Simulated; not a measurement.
# Cu4Eu4O8, PBE: a self-consistent calculation at fixed positions

Program: an electronic-structure code (development build), plane waves with its own PAW datasets. The cell is strained, with displaced atoms. It was generated, and needn't be a real material.

## Input

Lengths are in Å, energies in eV and positions fractional. Keys for the starting density, mixing and convergence are left out.

```yaml
crystal:
  lattice:
    - [3.646716, 6.339975, -0.093926]
    - [-3.37931, 6.185588, -0.093253]
    - [-0.045095, -2.172291, 5.589656]
  atoms:
    - { symbol: Cu, position: [0.993066, 0.003875, 0.99567] }
    - { symbol: Cu, position: [0.998296, 0.499982, 0.99317] }
    - { symbol: Cu, position: [0.504128, 0.994694, 0.005356] }
    - { symbol: Cu, position: [0.501436, 0.504997, 0.00497] }
    - { symbol: Eu, position: [0.254176, 0.249834, 0.495542] }
    - { symbol: Eu, position: [0.256456, 0.747042, 0.501928] }
    - { symbol: Eu, position: [0.747243, 0.24842, 0.490607] }
    - { symbol: Eu, position: [0.750459, 0.749797, 0.492308] }
    - { symbol: O, position: [0.051381, 0.05368, 0.312127] }
    - { symbol: O, position: [0.069061, 0.540315, 0.317008] }
    - { symbol: O, position: [0.550691, 0.054359, 0.318274] }
    - { symbol: O, position: [0.559339, 0.553036, 0.322994] }
    - { symbol: O, position: [0.446103, 0.447441, 0.681533] }
    - { symbol: O, position: [0.444582, 0.949245, 0.678219] }
    - { symbol: O, position: [0.941805, 0.44664, 0.681852] }
    - { symbol: O, position: [0.945928, 0.949932, 0.680487] }
kpoints:
  mp_grid: { grid: [3, 3, 3], shift: [0.5, 0.5, 0.5] }
magnetization:
  spin_polarized: false
scf:
  occupations: { method: fermi_dirac }
  lower_state_search: "off"
hamiltonian:
  pseudopotentials: { kind: paw }
  xc: pbe
basis:
  ecutwfc: 420
```

## Result

- Free energy: -66094.5446 eV per cell, -4130.9090 eV per atom (its zero depends on the PAW datasets)
- Energy extrapolated to zero smearing: -66093.1489 eV per cell
- Valence electrons: 192
- k-points at the start of the run: 14
- Spin: not polarised

Electrons near each atom are the smooth valence density's integral over a sphere (radii in Å: Cu 1.40, Eu 1.40, O 0.95). The spheres may overlap, only waves up to 11 Å⁻¹ are summed, and the values aren't ionic charges.

| Atom | Electrons |
|---|---|
| Cu 1 | 19.36 |
| Cu 2 | 19.31 |
| Cu 3 | 19.24 |
| Cu 4 | 19.21 |
| Eu 5 | 14.99 |
| Eu 6 | 14.95 |
| Eu 7 | 14.97 |
| Eu 8 | 14.94 |
| O 9 | 5.75 |
| O 10 | 5.75 |
| O 11 | 5.80 |
| O 12 | 5.78 |
| O 13 | 5.75 |
| O 14 | 5.74 |
| O 15 | 5.77 |
| O 16 | 5.76 |

Long-wave Fourier components of the smooth valence density, as its integral over the cell times exp(-iG·r), in electrons:

| h k l | d, Å | Re | Im |
|---|---|---|---|
| 1 0 0 | 6.117 | -1.33 | 1.34 |
| 0 1 0 | 5.902 | -0.22 | 0.03 |
| 1 1 0 | 5.800 | 0.07 | -0.53 |
| 0 0 1 | 5.557 | -4.89 | -1.71 |
| 1 1 -1 | 5.078 | -0.07 | -1.33 |
| 1 0 -1 | 4.589 | 0.83 | -0.71 |
| 0 1 -1 | 4.500 | 1.20 | 1.11 |
| 1 0 1 | 3.760 | 1.99 | 3.54 |
| 0 1 1 | 3.706 | -0.55 | 0.45 |
| 1 -1 0 | 3.511 | 0.09 | 2.89 |
| 2 1 -1 | 3.500 | -1.00 | 1.66 |
| 2 1 0 | 3.446 | 0.62 | 1.53 |
| 1 1 1 | 3.421 | 0.10 | -0.51 |
| 1 2 -1 | 3.381 | 0.36 | -1.32 |

This state isn't known to be the ground state.
